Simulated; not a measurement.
# V2As2, PBE +U: a self-consistent calculation at fixed positions

Program: an electronic-structure code (development build), plane waves with its own PAW datasets. The cell is a known structure type with other elements put in, at an estimated volume. It was generated, and needn't be a real material.

## Input

Lengths are in Å, energies in eV and positions fractional. Keys for the starting density, mixing and convergence are left out.

```yaml
crystal:
  lattice:
    - [5.28713064, 2.64356532, 2.64356532]
    - [2.64356532, 5.28713064, 2.64356532]
    - [2.64356532, 2.64356532, 5.28713064]
  atoms:
    - { symbol: V, position: [0.0, 0.0, 0.0], spin: 2.0 }
    - { symbol: V, position: [0.5, 0.5, 0.5], spin: 2.0 }
    - { symbol: As, position: [0.25, 0.25, 0.25] }
    - { symbol: As, position: [0.75, 0.75, 0.75] }
kpoints:
  mp_grid: { grid: [6, 6, 6], shift: [0.5, 0.5, 0.5] }
magnetization:
  spin_polarized: true
scf:
  occupations: { method: fermi_dirac }
  lower_state_search: full
hamiltonian:
  pseudopotentials: { kind: paw }
  xc: pbe
  hubbard:
    projectors: all-electron-ortho-atomic
    sites: [{ species: V, l: d, u_eff: 5.85 }]
basis:
  ecutwfc: 420
```

## Result

- Free energy: -15530.4735 eV per cell, -3882.6184 eV per atom (its zero depends on the PAW datasets)
- Energy extrapolated to zero smearing: -15530.4502 eV per cell
- Valence electrons: 56
- k-points at the start of the run: 108 (the crystal's symmetry wasn't imposed)
- Spin: collinear
- Total spin moment of the cell: about 0.8 μB

Electrons near each atom are the smooth valence density's integral over a sphere (radii in Å: V 1.40, As 1.40). The spheres may overlap, only waves up to 11 Å⁻¹ are summed, and the values aren't ionic charges. The spin moments are the program's own, from other spheres that don't overlap.

| Atom | Electrons | Spin moment, μB |
|---|---|---|
| V 1 | 11.99 | 2.72 |
| V 2 | 11.92 | -2.42 |
| As 3 | 14.29 | 0.12 |
| As 4 | 14.29 | 0.12 |

Long-wave Fourier components of the smooth valence density, as the integral over the cell of the density times exp(-iG·r), in electrons:

| h k l | d, Å | Re | Im |
|---|---|---|---|
| 1 1 1 | 6.105 | 0.04 | 0.00 |
| 0 0 1 | 3.188 | 0.04 | 0.00 |
| 0 1 0 | 3.188 | 0.04 | 0.00 |
| 1 0 0 | 3.188 | 0.07 | 0.00 |
| 0 1 1 | 3.053 | -3.57 | 0.00 |
| 1 0 1 | 3.053 | -3.58 | 0.00 |
| 1 1 0 | 3.053 | -3.58 | 0.00 |
| 2 2 2 | 3.053 | -3.57 | 0.00 |
| 1 1 2 | 2.644 | 33.5 | 0.00 |
| 1 2 1 | 2.644 | 33.5 | 0.00 |
| 2 1 1 | 2.644 | 33.3 | 0.00 |
| 1 2 2 | 2.426 | 0.03 | 0.00 |
| 2 1 2 | 2.426 | 0.11 | 0.00 |
| 2 2 1 | 2.426 | 0.11 | 0.00 |

This state isn't known to be the ground state.
